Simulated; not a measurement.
# Nb2Ru2, PBE: a self-consistent calculation at fixed positions

Program: an electronic-structure code (development build), plane waves with its own PAW datasets. The cell is disordered. It was generated, and needn't be a real material.

## Input

Lengths are in Å, energies in eV and positions fractional. Keys for the starting density, mixing and convergence are left out.

```yaml
crystal:
  lattice:
    - [3.791855, -0.565906, -0.398224]
    - [-0.298228, 4.248121, -0.996055]
    - [-0.64076, 0.665425, 3.972917]
  atoms:
    - { symbol: Nb, position: [0.565149, 0.07635, 0.479347] }
    - { symbol: Nb, position: [0.218548, 0.242956, 0.909639] }
    - { symbol: Ru, position: [0.116467, 0.555727, 0.40525] }
    - { symbol: Ru, position: [0.667754, 0.76352, 0.98389] }
kpoints:
  mp_grid: { grid: [5, 4, 5], shift: [0.0, 0.5, 0.5] }
magnetization:
  spin_polarized: false
scf:
  occupations: { method: fermi_dirac }
  lower_state_search: "off"
hamiltonian:
  pseudopotentials: { kind: paw }
  xc: pbe
basis:
  ecutwfc: 420
```

## Result

- Free energy: -20859.4273 eV per cell, -5214.8568 eV per atom (its zero depends on the PAW datasets)
- Energy extrapolated to zero smearing: -20859.3623 eV per cell
- Valence electrons: 58
- k-points at the start of the run: 50
- Spin: not polarised

Electrons near each atom are the smooth valence density's integral over a sphere (radii in Å: Nb 1.40, Ru 1.40). The spheres may overlap, only waves up to 11 Å⁻¹ are summed, and the values aren't ionic charges.

| Atom | Electrons |
|---|---|
| Nb 1 | 11.87 |
| Nb 2 | 11.87 |
| Ru 3 | 15.49 |
| Ru 4 | 15.49 |

Long-wave Fourier components of the smooth valence density, as its integral over the cell times exp(-iG·r), in electrons:

| h k l | d, Å | Re | Im |
|---|---|---|---|
| 0 1 0 | 4.271 | -1.93 | 3.02 |
| 0 0 1 | 3.893 | 0.67 | -1.84 |
| 1 0 0 | 3.619 | -3.15 | -2.55 |
| 1 0 -1 | 3.154 | -2.94 | 8.65 |
| 1 -1 0 | 3.100 | -1.11 | 10.0 |
| 0 1 -1 | 3.050 | -1.55 | -0.34 |
| 0 1 1 | 2.730 | 6.18 | 8.05 |
| 1 -1 -1 | 2.657 | 23.5 | -5.69 |
| 1 1 0 | 2.514 | -19.8 | 6.66 |
| 1 1 -1 | 2.432 | -10.2 | -12.8 |
| 1 0 1 | 2.330 | -3.50 | 2.14 |
| 1 -1 1 | 2.244 | 19.8 | 9.79 |
| 0 2 0 | 2.135 | -3.16 | -6.79 |
| 1 -2 0 | 2.035 | 5.85 | -2.89 |

This state isn't known to be the ground state.
